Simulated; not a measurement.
# SnTl3, a composed functional: a self-consistent calculation at fixed positions

Program: an electronic-structure code (development build), plane waves with its own PAW datasets. The cell is a known structure type with other elements put in, at an estimated volume. It was generated, and needn't be a real material.

## Input

Lengths are in Å, energies in eV and positions fractional. Keys for the starting density, mixing and convergence are left out.

```yaml
crystal:
  lattice:
    - [4.965853, 0.0, 0.0]
    - [0.0, 4.965853, 0.0]
    - [0.0, 0.0, 4.965853]
  atoms:
    - { symbol: Sn, position: [0.0, 0.0, 0.0] }
    - { symbol: Tl, position: [0.0, 0.5, 0.5] }
    - { symbol: Tl, position: [0.5, 0.0, 0.5] }
    - { symbol: Tl, position: [0.5, 0.5, 0.0] }
kpoints:
  mp_grid: { grid: [2, 2, 2], shift: [0, 0, 0] }
magnetization:
  spin_polarized: false
scf:
  occupations: { method: fermi_dirac }
hamiltonian:
  pseudopotentials: { kind: paw }
  xc:
    exchange: pbe
    correlation: pbe
    exx: { coeff: 0.258, omega: 0.322 }
basis:
  ecutwfc: 420
```

## Result

The hybrid ran on the mesh above. Its free energy and density were then corrected to a 4×4×4 mesh, by adding the change that a PBE run showed between the two meshes.

- Free energy: -40371.1659 eV per cell, -10092.7915 eV per atom (its zero depends on the PAW datasets)
- Valence electrons: 53
- k-points at the start of the run: 4
- Spin: not polarised

Electrons near each atom are the smooth valence density's integral over a sphere (radii in Å: Sn 1.40, Tl 1.40). The spheres may overlap, only waves up to 11 Å⁻¹ are summed, and the values aren't ionic charges.

| Atom | Electrons |
|---|---|
| Sn 1 | 12.03 |
| Tl 2 | 11.21 |
| Tl 3 | 11.21 |
| Tl 4 | 11.21 |

Long-wave Fourier components of the smooth valence density, as its integral over the cell times exp(-iG·r), in electrons:

| h k l | d, Å | Re | Im |
|---|---|---|---|
| 0 0 1 | 4.966 | 1.09 | 0.00 |
| 0 1 0 | 4.966 | 1.09 | 0.00 |
| 1 0 0 | 4.966 | 1.09 | 0.00 |
| 0 1 1 | 3.511 | 1.12 | 0.00 |
| 0 1 -1 | 3.511 | 1.12 | 0.00 |
| 1 0 1 | 3.511 | 1.12 | 0.00 |
| 1 0 -1 | 3.511 | 1.12 | 0.00 |
| 1 1 0 | 3.511 | 1.12 | 0.00 |
| 1 -1 0 | 3.511 | 1.12 | 0.00 |
| 1 1 1 | 2.867 | 27.5 | 0.00 |
| 1 1 -1 | 2.867 | 27.5 | 0.00 |
| 1 -1 1 | 2.867 | 27.5 | 0.00 |
| 1 -1 -1 | 2.867 | 27.5 | 0.00 |
| 0 0 2 | 2.483 | 23.1 | 0.00 |

This state isn't known to be the ground state.
